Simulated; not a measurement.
# Co3YB2, r2SCAN +U: a self-consistent calculation at fixed positions

Program: an electronic-structure code (development build), plane waves with its own PAW datasets. The cell matches entry 1510628 of the Crystallography Open Database, at 1.005 times its volume per atom.

## Input

Lengths are in Å, energies in eV and positions fractional. Keys for the starting density, mixing and convergence are left out.

```yaml
crystal:
  lattice:
    - [2.529968, 4.382029, 0.0]
    - [-2.529968, 4.382029, 0.0]
    - [0.0, 0.0, 3.04037]
  atoms:
    - { symbol: Co, position: [0.5, 0.5, 0.5] }
    - { symbol: Co, position: [0.5, 0.0, 0.5] }
    - { symbol: Co, position: [0.0, 0.5, 0.5] }
    - { symbol: "Y", position: [0.0, 0.0, 0.0] }
    - { symbol: B, position: [0.3333, 0.3334, 0.0] }
    - { symbol: B, position: [0.6666, 0.6667, 0.0] }
kpoints:
  mp_grid: { grid: [4, 4, 6], shift: [0.0, 0.0, 0.0] }
magnetization:
  spin_polarized: false
scf:
  occupations: { method: fermi_dirac }
  lower_state_search: "off"
hamiltonian:
  pseudopotentials: { kind: paw }
  xc: r2scan
  hubbard:
    projectors: all-electron-ortho-atomic
    sites: [{ species: Co, l: d, u_eff: 5.63 }]
basis:
  ecutwfc: 500
```

## Result

- Free energy: -19556.7090 eV per cell, -3259.4515 eV per atom (its zero depends on the PAW datasets)
- Energy extrapolated to zero smearing: -19556.6671 eV per cell
- Valence electrons: 68
- k-points at the start of the run: 28
- Spin: not polarised

Electrons near each atom are the smooth valence density's integral over a sphere (radii in Å: Co 1.39, Y 1.40, B 1.15). The spheres may overlap, only waves up to 11 Å⁻¹ are summed, and the values aren't ionic charges.

| Atom | Electrons |
|---|---|
| Co 1 | 17.34 |
| Co 2 | 17.34 |
| Co 3 | 17.34 |
| Y 4 | 8.85 |
| B 5 | 2.87 |
| B 6 | 2.87 |

Eigenvalues of the Hubbard occupation matrices (for one spin):

- Co 1 3d: 0.63 0.70 0.80 0.92 0.94
- Co 2 3d: 0.62 0.70 0.80 0.92 0.94
- Co 3 3d: 0.62 0.70 0.80 0.92 0.94

Long-wave Fourier components of the smooth valence density, as its integral over the cell times exp(-iG·r), in electrons:

| h k l | d, Å | Re | Im |
|---|---|---|---|
| 0 1 0 | 4.382 | -9.33 | 0.00 |
| 1 0 0 | 4.382 | -9.33 | 0.00 |
| 1 1 0 | 4.382 | -9.33 | 0.00 |
| 0 0 1 | 3.040 | -30.3 | 0.00 |
| 1 -1 0 | 2.530 | -5.49 | 0.00 |
| 1 2 0 | 2.530 | -5.49 | 0.00 |
| 2 1 0 | 2.530 | -5.49 | 0.00 |
| 0 1 1 | 2.498 | 14.6 | 0.00 |
| 0 1 -1 | 2.498 | 14.6 | 0.00 |
| 1 0 1 | 2.498 | 14.6 | 0.00 |
| 1 0 -1 | 2.498 | 14.6 | 0.00 |
| 1 1 1 | 2.498 | 14.6 | 0.00 |
| 1 1 -1 | 2.498 | 14.6 | 0.00 |
| 0 2 0 | 2.191 | 33.6 | 0.00 |

This state isn't known to be the ground state.
